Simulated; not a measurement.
# Pd2Cs2Se2, PBE: a self-consistent calculation at fixed positions

Program: an electronic-structure code (development build), plane waves with its own PAW datasets. The cell is a known structure type with other elements put in, then strained and with its atoms displaced. It was generated, and needn't be a real material.

## Input

Lengths are in Å, energies in eV and positions fractional. Keys for the starting density, mixing and convergence are left out.

```yaml
crystal:
  lattice:
    - [3.347226, 4.129968, 0.104147]
    - [3.351515, -4.133459, -0.047509]
    - [-0.056321, -0.122752, -6.764249]
  atoms:
    - { symbol: Pd, position: [0.008822, 0.030165, 0.972113] }
    - { symbol: Pd, position: [0.951143, 0.030779, 0.499912] }
    - { symbol: Cs, position: [0.333356, 0.665636, 0.714246] }
    - { symbol: Cs, position: [0.612368, 0.355471, 0.233831] }
    - { symbol: Se, position: [0.792555, 0.206925, 0.74975] }
    - { symbol: Se, position: [0.187278, 0.778219, 0.272343] }
kpoints:
  mp_grid: { grid: [4, 4, 3], shift: [0.0, 0.5, 0.5] }
magnetization:
  spin_polarized: false
scf:
  occupations: { method: fermi_dirac }
  lower_state_search: "off"
hamiltonian:
  pseudopotentials: { kind: paw }
  xc: pbe
basis:
  ecutwfc: 420
```

## Result

- Free energy: -36227.3227 eV per cell, -6037.8871 eV per atom (its zero depends on the PAW datasets)
- Energy extrapolated to zero smearing: -36227.2262 eV per cell
- Valence electrons: 86
- k-points at the start of the run: 24
- Spin: not polarised

Electrons near each atom are the smooth valence density's integral over a sphere (radii in Å: Pd 1.40, Cs 1.40, Se 1.40). The spheres may overlap, only waves up to 11 Å⁻¹ are summed, and the values aren't ionic charges.

| Atom | Electrons |
|---|---|
| Pd 1 | 17.33 |
| Pd 2 | 17.32 |
| Cs 3 | 6.72 |
| Cs 4 | 6.71 |
| Se 5 | 15.48 |
| Se 6 | 15.00 |

Long-wave Fourier components of the smooth valence density, as its integral over the cell times exp(-iG·r), in electrons:

| h k l | d, Å | Re | Im |
|---|---|---|---|
| 0 0 1 | 6.760 | -3.19 | 2.80 |
| 0 1 0 | 5.206 | 29.8 | -5.07 |
| 1 0 0 | 5.199 | 31.6 | 3.01 |
| 1 0 -1 | 4.195 | 16.7 | -4.44 |
| 0 1 1 | 4.145 | 17.2 | 1.22 |
| 1 -1 0 | 4.130 | 1.87 | 7.69 |
| 0 1 -1 | 4.105 | -17.8 | -7.18 |
| 1 0 1 | 4.051 | -16.9 | 0.11 |
| 1 -1 -1 | 3.583 | 23.6 | -5.16 |
| 1 -1 1 | 3.468 | -16.7 | -4.40 |
| 0 0 2 | 3.380 | -5.36 | 5.24 |
| 1 1 0 | 3.349 | 54.9 | 1.67 |
| 1 1 -1 | 3.021 | -5.69 | -6.76 |
| 1 1 1 | 2.981 | 1.02 | -1.97 |

This state isn't known to be the ground state.
